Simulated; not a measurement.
# MnBr2, r2SCAN +U: a self-consistent calculation at fixed positions

Program: an electronic-structure code (development build), plane waves with its own PAW datasets. The cell is a known structure type with other elements put in, at an estimated volume. It was generated, and needn't be a real material.

## Input

Lengths are in Å, energies in eV and positions fractional. Keys for the starting density, mixing and convergence are left out.

```yaml
crystal:
  lattice:
    - [3.959301, 0.0, 0.0]
    - [-1.97965, 3.428856, 0.0]
    - [0.0, -2.2859, 6.305924]
  atoms:
    - { symbol: Mn, position: [0.0, 0.0, 0.0] }
    - { symbol: Br, position: [0.25, 0.5, 0.75] }
    - { symbol: Br, position: [0.75, 0.5, 0.25] }
kpoints:
  mp_grid: { grid: [5, 6, 3], shift: [0.0, 0.5, 0.0] }
magnetization:
  spin_polarized: false
scf:
  occupations: { method: fermi_dirac }
  lower_state_search: "off"
hamiltonian:
  pseudopotentials: { kind: paw }
  xc: r2scan
  hubbard:
    projectors: all-electron-ortho-atomic
    sites: [{ species: Mn, l: d, u_eff: 4.63 }]
basis:
  ecutwfc: 500
```

## Result

- Free energy: -9486.9538 eV per cell, -3162.3179 eV per atom (its zero depends on the PAW datasets)
- Energy extrapolated to zero smearing: -9486.8879 eV per cell
- Valence electrons: 29
- k-points at the start of the run: 45
- Spin: not polarised

Electrons near each atom are the smooth valence density's integral over a sphere (radii in Å: Mn 1.40, Br 1.40). The spheres may overlap, only waves up to 11 Å⁻¹ are summed, and the values aren't ionic charges.

| Atom | Electrons |
|---|---|
| Mn 1 | 13.71 |
| Br 2 | 6.07 |
| Br 3 | 6.07 |

Eigenvalues of the Hubbard occupation matrices (for one spin):

- Mn 1 3d: 0.10 0.10 0.55 1.00 1.00

Long-wave Fourier components of the smooth valence density, as its integral over the cell times exp(-iG·r), in electrons:

| h k l | d, Å | Re | Im |
|---|---|---|---|
| 0 0 1 | 6.306 | 13.4 | 0.00 |
| 1 0 0 | 3.374 | 10.9 | 0.00 |
| 1 -1 0 | 3.374 | 10.9 | 0.00 |
| 0 1 -1 | 3.374 | 10.9 | 0.00 |
| 1 0 -1 | 3.224 | 4.22 | 0.00 |
| 1 -1 1 | 3.224 | 4.23 | 0.00 |
| 0 1 0 | 3.224 | 4.23 | 0.00 |
| 0 0 2 | 3.153 | 4.37 | 0.00 |
| 1 0 1 | 2.776 | 14.6 | 0.00 |
| 1 -1 -1 | 2.776 | 14.6 | 0.00 |
| 0 1 -2 | 2.776 | 14.6 | 0.00 |
| 0 1 1 | 2.541 | 9.20 | 0.00 |
| 1 0 -2 | 2.541 | 9.20 | 0.00 |
| 1 -1 2 | 2.541 | 9.20 | 0.00 |

This state isn't known to be the ground state.
